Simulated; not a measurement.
# Ge2LuSi2, a composed functional: a self-consistent calculation at fixed positions

Program: an electronic-structure code (development build), plane waves with its own PAW datasets. The cell is a known structure type with other elements put in, at an estimated volume. It was generated, and needn't be a real material.

## Input

Lengths are in Å, energies in eV and positions fractional. Keys for the starting density, mixing and convergence are left out.

```yaml
crystal:
  lattice:
    - [4.169192, 0.0, 0.0]
    - [-2.084596, 3.61063, 0.0]
    - [0.0, 0.0, 6.629616]
  atoms:
    - { symbol: Ge, position: [0.3333, 0.6667, 0.6415] }
    - { symbol: Ge, position: [0.6667, 0.3333, 0.3585] }
    - { symbol: Lu, position: [0.0, 0.0, 0.0] }
    - { symbol: Si, position: [0.3333, 0.6667, 0.25137] }
    - { symbol: Si, position: [0.6667, 0.3333, 0.74863] }
kpoints:
  mp_grid: { grid: [5, 5, 3], shift: [0.0, 0.0, 0.5] }
magnetization:
  spin_polarized: false
scf:
  occupations: { method: fermi_dirac }
  lower_state_search: "off"
hamiltonian:
  pseudopotentials: { kind: paw }
  xc: { exchange: r2scan, correlation: pbesol }
basis:
  ecutwfc: 500
```

## Result

- Free energy: -24654.5065 eV per cell, -4930.9013 eV per atom (its zero depends on the PAW datasets)
- Energy extrapolated to zero smearing: -24654.4675 eV per cell
- Valence electrons: 61
- k-points at the start of the run: 24
- Spin: not polarised

Electrons near each atom are the smooth valence density's integral over a sphere (radii in Å: Ge 1.40, Lu 1.40, Si 1.40). The spheres may overlap, only waves up to 11 Å⁻¹ are summed, and the values aren't ionic charges.

| Atom | Electrons |
|---|---|
| Ge 1 | 13.07 |
| Ge 2 | 13.07 |
| Lu 3 | 22.81 |
| Si 4 | 3.53 |
| Si 5 | 3.53 |

Long-wave Fourier components of the smooth valence density, as its integral over the cell times exp(-iG·r), in electrons:

| h k l | d, Å | Re | Im |
|---|---|---|---|
| 0 0 1 | 6.630 | 6.58 | 0.00 |
| 0 1 0 | 3.611 | 6.53 | 0.00 |
| 1 0 0 | 3.611 | 6.53 | 0.00 |
| 1 -1 0 | 3.611 | 6.51 | 0.00 |
| 0 0 2 | 3.315 | 11.1 | 0.00 |
| 1 0 1 | 3.171 | 35.1 | 0.00 |
| 1 0 -1 | 3.171 | 12.7 | 0.00 |
| 0 1 1 | 3.171 | 12.7 | 0.00 |
| 0 1 -1 | 3.171 | 35.1 | 0.00 |
| 1 -1 1 | 3.171 | 12.7 | 0.00 |
| 1 -1 -1 | 3.171 | 35.1 | 0.00 |
| 0 1 2 | 2.442 | 31.6 | 0.00 |
| 0 1 -2 | 2.442 | 2.67 | 0.00 |
| 1 0 2 | 2.442 | 2.67 | 0.00 |

This state isn't known to be the ground state.
